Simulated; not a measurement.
# Tl2HgGeIn4, PBE: a self-consistent calculation at fixed positions

Program: an electronic-structure code (development build), plane waves with its own PAW datasets. The cell is a known structure type with other elements put in, at an estimated volume. It was generated, and needn't be a real material.

## Input

Lengths are in Å, energies in eV and positions fractional. Keys for the starting density, mixing and convergence are left out.

```yaml
crystal:
  lattice:
    - [-3.982992, 3.982992, 3.368798]
    - [3.982992, -3.982992, 3.368798]
    - [3.982992, 3.982992, -3.368798]
  atoms:
    - { symbol: Tl, position: [0.5, 0.0, 0.5] }
    - { symbol: Tl, position: [0.0, 0.5, 0.5] }
    - { symbol: Hg, position: [0.5, 0.5, 0.0] }
    - { symbol: Ge, position: [0.0, 0.0, 0.0] }
    - { symbol: In, position: [0.40113, 0.40113, 0.35148] }
    - { symbol: In, position: [0.59887, 0.95035, 0.0] }
    - { symbol: In, position: [0.04965, 0.04965, 0.64852] }
    - { symbol: In, position: [0.95035, 0.59887, 0.0] }
kpoints:
  mp_grid: { grid: [4, 4, 3], shift: [0.0, 0.0, 0.0] }
magnetization:
  spin_polarized: false
scf:
  occupations: { method: fermi_dirac, width: 0.0183 }
  lower_state_search: "off"
hamiltonian:
  pseudopotentials: { kind: paw }
  xc: pbe
basis:
  ecutwfc: 420
```

## Result

- Free energy: -63385.6418 eV per cell, -7923.2052 eV per atom (its zero depends on the PAW datasets)
- Energy extrapolated to zero smearing: -63385.6386 eV per cell
- Valence electrons: 112
- k-points at the start of the run: 17
- Spin: not polarised

Electrons near each atom are the smooth valence density's integral over a sphere (radii in Å: Tl 1.40, Hg 1.40, Ge 1.40, In 1.40). The spheres may overlap, only waves up to 11 Å⁻¹ are summed, and the values aren't ionic charges.

| Atom | Electrons |
|---|---|
| Tl 1 | 11.25 |
| Tl 2 | 11.25 |
| Hg 3 | 18.73 |
| Ge 4 | 13.23 |
| In 5 | 11.48 |
| In 6 | 11.49 |
| In 7 | 11.48 |
| In 8 | 11.49 |

Long-wave Fourier components of the smooth valence density, as its integral over the cell times exp(-iG·r), in electrons:

| h k l | d, Å | Re | Im |
|---|---|---|---|
| 0 0 1 | 5.633 | 17.2 | 0.00 |
| 1 -1 0 | 5.633 | 17.2 | 0.00 |
| 1 0 -1 | 5.144 | -1.78 | 0.00 |
| 0 1 0 | 5.144 | -1.78 | 0.00 |
| 0 1 -1 | 5.144 | -1.78 | 0.00 |
| 1 0 0 | 5.144 | -1.78 | 0.00 |
| 1 -1 -1 | 3.983 | 21.8 | 0.01 |
| 1 -1 1 | 3.983 | 21.8 | -0.01 |
| 1 1 -1 | 3.369 | 7.99 | 0.02 |
| 2 -1 0 | 3.149 | -4.30 | -22.2 |
| 2 -1 -1 | 3.149 | -4.31 | -22.2 |
| 0 1 1 | 3.149 | -4.32 | 22.2 |
| 0 1 -2 | 3.149 | -4.30 | 22.2 |
| 1 0 1 | 3.149 | -4.32 | 22.2 |

This state isn't known to be the ground state.
